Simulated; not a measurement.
# Co2O6La2, PBE +U: a self-consistent calculation at fixed positions

Program: an electronic-structure code (development build), plane waves with its own PAW datasets. The cell is a known structure type with other elements put in, at an estimated volume. It was generated, and needn't be a real material.

## Input

Lengths are in Å, energies in eV and positions fractional. Keys for the starting density, mixing and convergence are left out.

```yaml
crystal:
  lattice:
    - [0.0, 3.91083369, 3.91083369]
    - [3.91083369, 0.0, 3.91083369]
    - [3.91083369, 3.91083369, 0.0]
  atoms:
    - { symbol: Co, position: [0.0, 0.0, 0.0], spin: 4.0 }
    - { symbol: Co, position: [0.5, 0.5, 0.5], spin: 4.0 }
    - { symbol: O, position: [0.75, 0.25, 0.25] }
    - { symbol: O, position: [0.25, 0.75, 0.75] }
    - { symbol: O, position: [0.25, 0.75, 0.25] }
    - { symbol: O, position: [0.75, 0.25, 0.75] }
    - { symbol: O, position: [0.25, 0.25, 0.75] }
    - { symbol: O, position: [0.75, 0.75, 0.25] }
    - { symbol: La, position: [0.25, 0.25, 0.25] }
    - { symbol: La, position: [0.75, 0.75, 0.75] }
kpoints:
  mp_grid: { grid: [4, 4, 4], shift: [0.0, 0.0, 0.0] }
magnetization:
  spin_polarized: true
scf:
  occupations: { method: fermi_dirac }
hamiltonian:
  pseudopotentials: { kind: paw }
  xc: pbe
  hubbard:
    projectors: all-electron-ortho-atomic
    sites: [{ species: Co, l: d, u_eff: 2.97 }]
basis:
  ecutwfc: 420
```

## Result

- Free energy: -26160.9602 eV per cell, -2616.0960 eV per atom (its zero depends on the PAW datasets)
- Energy extrapolated to zero smearing: -26160.9322 eV per cell
- Valence electrons: 92
- k-points at the start of the run: 36 (the crystal's symmetry wasn't imposed)
- Spin: collinear
- Total spin moment of the cell: about 4.0 μB

Electrons near each atom are the smooth valence density's integral over a sphere (radii in Å: Co 1.39, O 0.95, La 1.40). The spheres may overlap, only waves up to 11 Å⁻¹ are summed, and the values aren't ionic charges. The spin moments are the program's own, from other spheres that don't overlap.

| Atom | Electrons | Spin moment, μB |
|---|---|---|
| Co 1 | 17.41 | 1.93 |
| Co 2 | 17.41 | 1.93 |
| O 3 | 5.67 | -0.04 |
| O 4 | 5.67 | -0.04 |
| O 5 | 5.67 | -0.03 |
| O 6 | 5.67 | -0.03 |
| O 7 | 5.67 | -0.03 |
| O 8 | 5.67 | -0.03 |
| La 9 | 8.06 | 0.01 |
| La 10 | 8.06 | 0.01 |

Long-wave Fourier components of the smooth valence density, as its integral over the cell times exp(-iG·r), in electrons:

| h k l | d, Å | Re | Im |
|---|---|---|---|
| 0 1 1 | 3.911 | 26.4 | 0.00 |
| 1 0 1 | 3.911 | 26.4 | 0.00 |
| 1 1 0 | 3.911 | 26.4 | 0.00 |
| 0 1 -1 | 2.765 | 22.2 | 0.00 |
| 1 0 -1 | 2.765 | 22.1 | 0.00 |
| 1 1 2 | 2.765 | 22.1 | 0.00 |
| 1 2 1 | 2.765 | 22.1 | 0.00 |
| 1 -1 0 | 2.765 | 22.1 | 0.00 |
| 2 1 1 | 2.765 | 22.1 | 0.00 |
| 0 1 2 | 2.358 | 0.07 | 0.00 |
| 0 2 1 | 2.358 | -0.07 | 0.00 |
| 1 0 2 | 2.358 | 0.04 | 0.00 |
| 1 -1 1 | 2.358 | -0.04 | 0.00 |
| 2 0 1 | 2.358 | -0.03 | 0.00 |

This state isn't known to be the ground state.
